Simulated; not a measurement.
# C4O4, PBEsol: a self-consistent calculation at fixed positions

Program: an electronic-structure code (development build), plane waves with its own PAW datasets. The cell is strained, with displaced atoms. It was generated, and needn't be a real material.

## Input

Lengths are in Å, energies in eV and positions fractional. Keys for the starting density, mixing and convergence are left out.

```yaml
crystal:
  lattice:
    - [5.72398817, -0.00603818, 0.00248682]
    - [-0.00603818, 5.72425327, 0.01016459]
    - [0.00248682, 0.01016459, 5.7207316]
  atoms:
    - { symbol: C, position: [0.95537315, 0.96320395, 0.95565741] }
    - { symbol: C, position: [0.54264777, 0.04467452, 0.46469153] }
    - { symbol: C, position: [0.46389979, 0.54298099, 0.05003189] }
    - { symbol: C, position: [0.05059416, 0.4607768, 0.54282896] }
    - { symbol: O, position: [0.06249907, 0.06419183, 0.06446931] }
    - { symbol: O, position: [0.42289122, 0.93737645, 0.56880924] }
    - { symbol: O, position: [0.56098543, 0.43653074, 0.9301194] }
    - { symbol: O, position: [0.93423311, 0.57229647, 0.43908593] }
kpoints:
  mp_grid: { grid: [3, 3, 3], shift: [0.5, 0.5, 0.5] }
magnetization:
  spin_polarized: false
scf:
  occupations: { method: fermi_dirac }
  lower_state_search: "off"
hamiltonian:
  pseudopotentials: { kind: paw }
  xc: pbesol
basis:
  ecutwfc: 420
```

## Result

- Free energy: -3220.8871 eV per cell, -402.6109 eV per atom (its zero depends on the PAW datasets)
- Energy extrapolated to zero smearing: -3220.8871 eV per cell
- Valence electrons: 40
- k-points at the start of the run: 14
- Spin: not polarised

Electrons near each atom are the smooth valence density's integral over a sphere (radii in Å: C 1.06, O 0.95). The spheres may overlap, only waves up to 11 Å⁻¹ are summed, and the values aren't ionic charges.

| Atom | Electrons |
|---|---|
| C 1 | 5.23 |
| C 2 | 4.95 |
| C 3 | 5.07 |
| C 4 | 4.93 |
| O 5 | 6.16 |
| O 6 | 6.06 |
| O 7 | 6.10 |
| O 8 | 6.05 |

Long-wave Fourier components of the smooth valence density, as its integral over the cell times exp(-iG·r), in electrons:

| h k l | d, Å | Re | Im |
|---|---|---|---|
| 0 1 0 | 5.724 | 0.14 | 0.16 |
| 1 0 0 | 5.724 | 0.05 | -0.37 |
| 0 0 1 | 5.721 | -0.17 | 0.46 |
| 0 1 1 | 4.054 | 0.24 | -4.28 |
| 1 -1 0 | 4.052 | 0.48 | -4.61 |
| 1 0 1 | 4.048 | 0.04 | -3.83 |
| 1 0 -1 | 4.045 | -0.27 | 4.74 |
| 1 1 0 | 4.043 | 0.40 | -4.03 |
| 0 1 -1 | 4.039 | -0.05 | -4.54 |
| 1 -1 -1 | 3.309 | 22.3 | 1.82 |
| 1 1 1 | 3.307 | 22.5 | 0.40 |
| 1 -1 1 | 3.304 | 22.8 | -0.35 |
| 1 1 -1 | 3.297 | 22.3 | -0.94 |
| 0 2 0 | 2.862 | 18.4 | -0.62 |

This state isn't known to be the ground state.
